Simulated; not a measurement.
# Ag6Se4Rb2, RPBE: a self-consistent calculation at fixed positions

Program: an electronic-structure code (development build), plane waves with its own PAW datasets. The cell is a slab in vacuum. It was generated, and needn't be a real material.

## Input

Lengths are in Å, energies in eV and positions fractional. Keys for the starting density, mixing and convergence are left out.

```yaml
crystal:
  lattice:
    - [4.342797, 0.0, 0.0]
    - [0.081838, -8.93094, 0.0]
    - [0.0, 0.0, 24.05996658]
  atoms:
    - { symbol: Ag, position: [0.995086, 0.66805, 0.38912318] }
    - { symbol: Ag, position: [0.419363, 0.75731, 0.64671605] }
    - { symbol: Se, position: [0.432767, 0.838674, 0.38071581] }
    - { symbol: Se, position: [0.491704, 0.230204, 0.35328395] }
    - { symbol: Ag, position: [0.45065, 0.476211, 0.41705298] }
    - { symbol: Ag, position: [0.993002, 0.955183, 0.621742] }
    - { symbol: Ag, position: [0.46276, 0.739743, 0.49347574] }
    - { symbol: Ag, position: [0.95038, 0.695279, 0.5575794] }
    - { symbol: Se, position: [0.962822, 0.470395, 0.49213049] }
    - { symbol: Se, position: [0.453266, 0.946258, 0.55208111] }
    - { symbol: Rb, position: [0.98112, 0.078741, 0.44446396] }
    - { symbol: Rb, position: [0.4813, 0.318069, 0.59595318] }
kpoints:
  mp_grid: { grid: [4, 2, 1], shift: [0.0, 0.5, 0.0] }
magnetization:
  spin_polarized: false
scf:
  occupations: { method: fermi_dirac, width: 0.0108 }
  lower_state_search: "off"
hamiltonian:
  pseudopotentials: { kind: paw }
  xc: rpbe
efield:
  axis: 3
  dipole_correction: true
basis:
  ecutwfc: 420
```

## Result

- Free energy: -74039.6813 eV per cell, -6169.9734 eV per atom (its zero depends on the PAW datasets)
- Energy extrapolated to zero smearing: -74039.6760 eV per cell
- Valence electrons: 196
- k-points at the start of the run: 4
- Spin: not polarised

Electrons near each atom are the smooth valence density's integral over a sphere (radii in Å: Ag 1.40, Se 1.40, Rb 1.40). The spheres may overlap, only waves up to 11 Å⁻¹ are summed, and the values aren't ionic charges.

| Atom | Electrons |
|---|---|
| Ag 1 | 17.98 |
| Ag 2 | 17.93 |
| Se 3 | 14.89 |
| Se 4 | 14.71 |
| Ag 5 | 17.96 |
| Ag 6 | 18.02 |
| Ag 7 | 18.15 |
| Ag 8 | 18.07 |
| Se 9 | 14.94 |
| Se 10 | 15.15 |
| Rb 11 | 7.48 |
| Rb 12 | 7.44 |

Long-wave Fourier components of the smooth valence density, as its integral over the cell times exp(-iG·r), in electrons:

| h k l | d, Å | Re | Im |
|---|---|---|---|
| 0 0 1 | 24.060 | -160 | -4.79 |
| 0 0 2 | 12.030 | 74.7 | 7.40 |
| 0 1 0 | 8.931 | -2.66 | 60.1 |
| 0 1 1 | 8.373 | -10.3 | -31.5 |
| 0 1 -1 | 8.373 | 23.2 | -69.6 |
| 0 0 3 | 8.020 | 9.10 | -5.93 |
| 0 1 2 | 7.171 | 4.79 | -3.00 |
| 0 1 -2 | 7.171 | -34.2 | 57.8 |
| 0 0 4 | 6.015 | -49.4 | -0.24 |
| 0 1 3 | 5.967 | 12.0 | 26.7 |
| 0 1 -3 | 5.967 | 28.7 | -33.4 |
| 0 1 4 | 4.989 | -21.3 | -29.8 |
| 0 1 -4 | 4.989 | -14.9 | 9.97 |
| 0 0 5 | 4.812 | 38.6 | 9.48 |

This state isn't known to be the ground state.
